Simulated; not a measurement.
# Ir4Sm2, r2SCAN with spin-orbit coupling: a self-consistent calculation at fixed positions

Program: an electronic-structure code (development build), plane waves with its own PAW datasets. The cell is a known structure type with other elements put in, at an estimated volume. It was generated, and needn't be a real material.

## Input

Lengths are in Å, energies in eV and positions fractional. Keys for the starting density, mixing and convergence are left out.

```yaml
crystal:
  lattice:
    - [0.0, 3.707216, 3.707216]
    - [3.707216, 0.0, 3.707216]
    - [3.707216, 3.707216, 0.0]
  atoms:
    - { symbol: Ir, position: [0.625, 0.625, 0.625], spin: 1, spin_axis: [-0.63241, 0.75969, 0.15142] }
    - { symbol: Ir, position: [0.125, 0.625, 0.625], spin: 1, spin_axis: [-0.63241, 0.75969, 0.15142] }
    - { symbol: Ir, position: [0.625, 0.625, 0.125], spin: 1, spin_axis: [-0.63241, 0.75969, 0.15142] }
    - { symbol: Ir, position: [0.625, 0.125, 0.625], spin: 1, spin_axis: [-0.63241, 0.75969, 0.15142] }
    - { symbol: Sm, position: [0.0, 0.0, 0.0], spin: 5, spin_axis: [-0.63241, 0.75969, 0.15142] }
    - { symbol: Sm, position: [0.25, 0.25, 0.25], spin: 5, spin_axis: [-0.63241, 0.75969, 0.15142] }
kpoints:
  mp_grid: { grid: [4, 4, 4], shift: [0.0, 0.0, 0.0] }
magnetization:
  noncollinear: true
  spin_orbit: true
scf:
  occupations: { method: cold, width: 0.042 }
hamiltonian:
  pseudopotentials: { kind: paw_fr }
  xc: r2scan
basis:
  ecutwfc: 500
```

## Result

- Free energy: -64180.9644 eV per cell, -10696.8274 eV per atom (its zero depends on the PAW datasets)
- Energy extrapolated to zero smearing: -64180.9647 eV per cell
- Valence electrons: 100
- k-points at the start of the run: 36
- Spin: spinor wavefunctions
- Total spin moment of the cell: about (-6.3, 7.6, 1.5) μB

Electrons near each atom are the smooth valence density's integral over a sphere (radii in Å: Ir 1.40, Sm 1.40). The spheres may overlap, only waves up to 11 Å⁻¹ are summed, and the values aren't ionic charges. The spin moments are the program's own, under a smooth weight round each atom that overlaps its neighbours', so an atom can show some of a neighbour's spin and they needn't add up to the total.

| Atom | Electrons | Spin moment (x, y, z), μB |
|---|---|---|
| Ir 1 | 16.34 | 0.13, -0.17, -0.03 |
| Ir 2 | 16.34 | 0.14, -0.17, -0.04 |
| Ir 3 | 16.34 | 0.13, -0.17, -0.03 |
| Ir 4 | 16.34 | 0.14, -0.17, -0.03 |
| Sm 5 | 13.91 | -3.20, 3.85, 0.77 |
| Sm 6 | 13.91 | -3.20, 3.85, 0.77 |

Long-wave Fourier components of the smooth valence density, as its integral over the cell times exp(-iG·r), in electrons:

| h k l | d, Å | Re | Im |
|---|---|---|---|
| 0 0 1 | 4.281 | -6.85 | 6.85 |
| 0 1 0 | 4.281 | -6.85 | 6.85 |
| 1 0 0 | 4.281 | -6.85 | 6.85 |
| 1 1 1 | 4.281 | -6.85 | -6.85 |
| 0 1 -1 | 2.621 | 14.8 | 0.00 |
| 1 0 -1 | 2.621 | 14.8 | 0.00 |
| 1 1 2 | 2.621 | 14.9 | 0.00 |
| 1 2 1 | 2.621 | 14.8 | 0.00 |
| 1 -1 0 | 2.621 | 14.9 | 0.00 |
| 2 1 1 | 2.621 | 14.8 | 0.00 |
| 1 1 -1 | 2.236 | 15.9 | -15.9 |
| 1 2 0 | 2.236 | 15.9 | 15.9 |
| 1 2 2 | 2.236 | 15.9 | -15.9 |
| 2 1 0 | 2.236 | 15.9 | 15.9 |

This state isn't known to be the ground state. An open f shell has many self-consistent states, and a run often ends in a higher one.
